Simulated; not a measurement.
# TiRb2Br6, PBE: a self-consistent calculation at fixed positions

Program: an electronic-structure code (development build), plane waves with its own PAW datasets. The cell is a known structure type with other elements put in, at an estimated volume. It was generated, and needn't be a real material.

## Input

Lengths are in Å, energies in eV and positions fractional. Keys for the starting density, mixing and convergence are left out.

```yaml
crystal:
  lattice:
    - [0.0, 5.202255, 5.202255]
    - [5.202255, 0.0, 5.202255]
    - [5.202255, 5.202255, 0.0]
  atoms:
    - { symbol: Ti, position: [0.0, 0.0, 0.0] }
    - { symbol: Rb, position: [0.25, 0.25, 0.25] }
    - { symbol: Rb, position: [0.75, 0.75, 0.75] }
    - { symbol: Br, position: [0.765, 0.235, 0.235] }
    - { symbol: Br, position: [0.235, 0.765, 0.235] }
    - { symbol: Br, position: [0.235, 0.765, 0.765] }
    - { symbol: Br, position: [0.765, 0.235, 0.765] }
    - { symbol: Br, position: [0.235, 0.235, 0.765] }
    - { symbol: Br, position: [0.765, 0.765, 0.235] }
kpoints:
  mp_grid: { grid: [3, 3, 3], shift: [0.0, 0.0, 0.0] }
magnetization:
  spin_polarized: false
scf:
  occupations: { method: fermi_dirac }
  lower_state_search: "off"
hamiltonian:
  pseudopotentials: { kind: paw }
  xc: pbe
basis:
  ecutwfc: 420
```

## Result

- Free energy: -25746.6107 eV per cell, -2860.7345 eV per atom (its zero depends on the PAW datasets)
- Energy extrapolated to zero smearing: -25746.6103 eV per cell
- Valence electrons: 72
- k-points at the start of the run: 4
- Spin: not polarised

Electrons near each atom are the smooth valence density's integral over a sphere (radii in Å: Ti 1.40, Rb 1.40, Br 1.40). The spheres may overlap, only waves up to 11 Å⁻¹ are summed, and the values aren't ionic charges.

| Atom | Electrons |
|---|---|
| Ti 1 | 11.11 |
| Rb 2 | 7.44 |
| Rb 3 | 7.44 |
| Br 4 | 6.13 |
| Br 5 | 6.13 |
| Br 6 | 6.13 |
| Br 7 | 6.13 |
| Br 8 | 6.13 |
| Br 9 | 6.13 |

Long-wave Fourier components of the smooth valence density, as its integral over the cell times exp(-iG·r), in electrons:

| h k l | d, Å | Re | Im |
|---|---|---|---|
| 0 0 1 | 6.007 | 13.4 | 0.00 |
| 0 1 0 | 6.007 | 13.4 | 0.00 |
| 1 0 0 | 6.007 | 13.4 | 0.00 |
| 1 1 1 | 6.007 | 13.4 | 0.00 |
| 0 1 1 | 5.202 | 7.24 | 0.00 |
| 1 0 1 | 5.202 | 7.24 | 0.00 |
| 1 1 0 | 5.202 | 7.24 | 0.00 |
| 1 2 1 | 3.679 | 11.0 | 0.00 |
| 2 1 1 | 3.679 | 11.0 | 0.00 |
| 0 1 -1 | 3.679 | 11.0 | 0.00 |
| 1 0 -1 | 3.679 | 11.0 | 0.00 |
| 1 1 2 | 3.679 | 11.0 | 0.00 |
| 1 -1 0 | 3.679 | 11.0 | 0.00 |
| 0 1 2 | 3.137 | 6.82 | 0.00 |

This state isn't known to be the ground state.
